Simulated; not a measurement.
# Ni2TbGe2, BLYP: a self-consistent calculation at fixed positions

Program: an electronic-structure code (development build), plane waves with its own PAW datasets. The cell is a known structure type with other elements put in, at an estimated volume. It was generated, and needn't be a real material.

## Input

Lengths are in Å, energies in eV and positions fractional. Keys for the starting density, mixing and convergence are left out.

```yaml
crystal:
  lattice:
    - [0.0, 3.96731396, 0.0]
    - [3.96731396, 0.0, 0.0]
    - [1.98365698, 1.98365698, -5.15603987]
  atoms:
    - { symbol: Ni, position: [0.75, 0.25, 0.5], spin: 2.0 }
    - { symbol: Ni, position: [0.25, 0.75, 0.5], spin: 2.0 }
    - { symbol: Tb, position: [0.0, 0.0, 0.0], spin: 6.0 }
    - { symbol: Ge, position: [0.378, 0.378, 0.244] }
    - { symbol: Ge, position: [0.622, 0.622, 0.756] }
kpoints:
  mp_grid: { grid: [5, 5, 4], shift: [0.0, 0.0, 0.5] }
magnetization:
  spin_polarized: true
scf:
  occupations: { method: fermi_dirac }
hamiltonian:
  pseudopotentials: { kind: paw }
  xc: blyp
basis:
  ecutwfc: 420
```

## Result

- Free energy: -30275.0279 eV per cell, -6055.0056 eV per atom (its zero depends on the PAW datasets)
- Energy extrapolated to zero smearing: -30274.8799 eV per cell
- Valence electrons: 83
- k-points at the start of the run: 50 (the crystal's symmetry wasn't imposed)
- Spin: collinear
- Total spin moment of the cell: about 6.0 μB

Electrons near each atom are the smooth valence density's integral over a sphere (radii in Å: Ni 1.38, Tb 1.40, Ge 1.40). The spheres may overlap, only waves up to 11 Å⁻¹ are summed, and the values aren't ionic charges. The spin moments are the program's own, from other spheres that don't overlap.

| Atom | Electrons | Spin moment, μB |
|---|---|---|
| Ni 1 | 17.79 | 0.04 |
| Ni 2 | 17.79 | 0.04 |
| Tb 3 | 16.77 | 5.82 |
| Ge 4 | 13.33 | 0.00 |
| Ge 5 | 13.33 | 0.00 |

Long-wave Fourier components of the smooth valence density, as its integral over the cell times exp(-iG·r), in electrons:

| h k l | d, Å | Re | Im |
|---|---|---|---|
| 0 0 1 | 5.156 | -16.0 | 0.00 |
| 0 1 0 | 3.703 | -2.26 | 0.00 |
| 0 1 1 | 3.703 | -2.26 | 0.00 |
| 1 0 0 | 3.703 | -2.26 | 0.00 |
| 1 0 1 | 3.703 | -2.26 | 0.00 |
| 1 1 1 | 2.805 | 3.13 | 0.00 |
| 1 -1 0 | 2.805 | 3.13 | 0.00 |
| 0 1 2 | 2.598 | 22.0 | 0.00 |
| 0 1 -1 | 2.598 | 22.0 | 0.00 |
| 1 0 2 | 2.598 | 22.0 | 0.00 |
| 1 0 -1 | 2.598 | 22.0 | 0.00 |
| 0 0 2 | 2.578 | 17.5 | 0.00 |
| 1 1 0 | 2.464 | 34.8 | 0.00 |
| 1 1 2 | 2.464 | 34.8 | 0.00 |

This state isn't known to be the ground state. An open f shell has many self-consistent states, and a run often ends in a higher one.
